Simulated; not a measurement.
# Tb3Co6, PBE: a self-consistent calculation at fixed positions

Program: an electronic-structure code (development build), plane waves with its own PAW datasets. The cell is a slab in vacuum. It was generated, and needn't be a real material.

## Input

Lengths are in Å, energies in eV and positions fractional. Keys for the starting density, mixing and convergence are left out.

```yaml
crystal:
  lattice:
    - [4.853427, 0.0, 0.0]
    - [-1.42489, 3.268887, 0.0]
    - [0.0, 0.0, 21.180025]
  atoms:
    - { symbol: Tb, position: [0.081037, 0.023246, 0.020427] }
    - { symbol: Tb, position: [0.332556, 0.142177, 0.180251] }
    - { symbol: Tb, position: [0.68129, 0.305971, 0.326288] }
    - { symbol: Co, position: [0.976787, 0.518217, 0.122646] }
    - { symbol: Co, position: [0.238191, 0.642493, 0.276116] }
    - { symbol: Co, position: [0.577741, 0.76136, 0.430298] }
    - { symbol: Co, position: [0.486557, 0.73523, 0.076061] }
    - { symbol: Co, position: [0.831546, 0.818167, 0.235681] }
    - { symbol: Co, position: [0.092767, 0.054148, 0.372827] }
kpoints:
  mp_grid: { grid: [4, 6, 1], shift: [0.5, 0.0, 0.0] }
magnetization:
  spin_polarized: false
scf:
  occupations: { method: fermi_dirac }
  lower_state_search: "off"
hamiltonian:
  pseudopotentials: { kind: paw }
  xc: pbe
basis:
  ecutwfc: 420
```

## Result

- Free energy: -60565.6364 eV per cell, -6729.5152 eV per atom (its zero depends on the PAW datasets)
- Energy extrapolated to zero smearing: -60564.2750 eV per cell
- Valence electrons: 159
- k-points at the start of the run: 12
- Spin: not polarised

Electrons near each atom are the smooth valence density's integral over a sphere (radii in Å: Tb 1.40, Co 1.39). The spheres may overlap, only waves up to 11 Å⁻¹ are summed, and the values aren't ionic charges.

| Atom | Electrons |
|---|---|
| Tb 1 | 16.91 |
| Tb 2 | 17.15 |
| Tb 3 | 17.14 |
| Co 4 | 16.52 |
| Co 5 | 16.60 |
| Co 6 | 16.06 |
| Co 7 | 16.43 |
| Co 8 | 16.61 |
| Co 9 | 16.31 |

Long-wave Fourier components of the smooth valence density, as its integral over the cell times exp(-iG·r), in electrons:

| h k l | d, Å | Re | Im |
|---|---|---|---|
| 0 0 1 | 21.180 | 16.7 | -108 |
| 0 0 2 | 10.590 | -16.3 | -2.24 |
| 0 0 3 | 7.060 | 18.6 | -24.4 |
| 0 0 4 | 5.295 | -6.49 | -12.4 |
| 1 0 0 | 4.449 | 6.85 | -8.77 |
| 1 0 1 | 4.354 | 8.93 | -19.8 |
| 1 0 -1 | 4.354 | 17.5 | -10.7 |
| 0 0 5 | 4.236 | 5.60 | -14.0 |
| 1 0 2 | 4.102 | -15.6 | -4.97 |
| 1 0 -2 | 4.102 | 6.94 | 2.77 |
| 1 0 3 | 3.764 | 11.5 | 7.00 |
| 1 0 -3 | 3.764 | 9.96 | -9.12 |
| 0 0 6 | 3.530 | -10.9 | -4.99 |
| 1 0 4 | 3.406 | 0.72 | -7.83 |

This state isn't known to be the ground state.
